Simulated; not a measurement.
# S6Sr2, a composed functional: a self-consistent calculation at fixed positions

Program: an electronic-structure code (development build), plane waves with its own PAW datasets. The cell is a known structure type with other elements put in, at an estimated volume. It was generated, and needn't be a real material.

## Input

Lengths are in Å, energies in eV and positions fractional. Keys for the starting density, mixing and convergence are left out.

```yaml
crystal:
  lattice:
    - [4.77117, 3.780007, 0.0]
    - [4.77117, -3.780007, 0.0]
    - [2.348843, 0.0, -5.414881]
  atoms:
    - { symbol: S, position: [0.0105, 0.0105, 0.6906] }
    - { symbol: S, position: [0.9895, 0.9895, 0.3094] }
    - { symbol: Sr, position: [0.3382, 0.3382, 0.8523] }
    - { symbol: Sr, position: [0.6618, 0.6618, 0.1477] }
    - { symbol: S, position: [0.3964, 0.8844, 0.6795] }
    - { symbol: S, position: [0.1156, 0.6036, 0.3205] }
    - { symbol: S, position: [0.6036, 0.1156, 0.3205] }
    - { symbol: S, position: [0.8844, 0.3964, 0.6795] }
kpoints:
  mp_grid: { grid: [2, 2, 3], shift: [0, 0, 0] }
magnetization:
  spin_polarized: false
scf:
  occupations: { method: fermi_dirac }
hamiltonian:
  pseudopotentials: { kind: paw }
  xc: { exchange: pbe, correlation: pbe, exx: { coeff: 0.12 } }
basis:
  ecutwfc: 420
```

## Result

The hybrid ran on the mesh above. Its free energy and density were then corrected to a 3×3×4 mesh, by adding the change that a PBE run showed between the two meshes.

- Free energy: -12507.1287 eV per cell, -1563.3911 eV per atom (its zero depends on the PAW datasets)
- Valence electrons: 56
- k-points at the start of the run: 6
- Spin: not polarised

Electrons near each atom are the smooth valence density's integral over a sphere (radii in Å: S 1.32, Sr 1.40). The spheres may overlap, only waves up to 11 Å⁻¹ are summed, and the values aren't ionic charges.

| Atom | Electrons |
|---|---|
| S 1 | 5.28 |
| S 2 | 5.28 |
| Sr 3 | 7.94 |
| Sr 4 | 7.94 |
| S 5 | 5.30 |
| S 6 | 5.30 |
| S 7 | 5.30 |
| S 8 | 5.30 |

Long-wave Fourier components of the smooth valence density, as the integral over the cell of the density times exp(-iG·r), in electrons:

| h k l | d, Å | Re | Im |
|---|---|---|---|
| 1 0 0 | 5.722 | 1.03 | 0.00 |
| 0 1 0 | 5.722 | 1.03 | 0.00 |
| 0 0 1 | 5.415 | -2.43 | 0.00 |
| 1 0 1 | 4.571 | 2.02 | 0.00 |
| 0 1 1 | 4.571 | 2.02 | 0.00 |
| 1 1 0 | 4.377 | -0.94 | 0.00 |
| 1 1 1 | 4.355 | 1.24 | 0.00 |
| 1 -1 0 | 3.780 | 4.39 | 0.00 |
| 1 0 -1 | 3.504 | -12.9 | 0.00 |
| 0 1 -1 | 3.504 | -12.9 | 0.00 |
| 1 -1 1 | 3.099 | 8.40 | 0.00 |
| 1 -1 -1 | 3.099 | 8.40 | 0.00 |
| 1 2 1 | 2.903 | 4.62 | 0.00 |
| 2 1 1 | 2.903 | 4.62 | 0.00 |

This state isn't known to be the ground state.
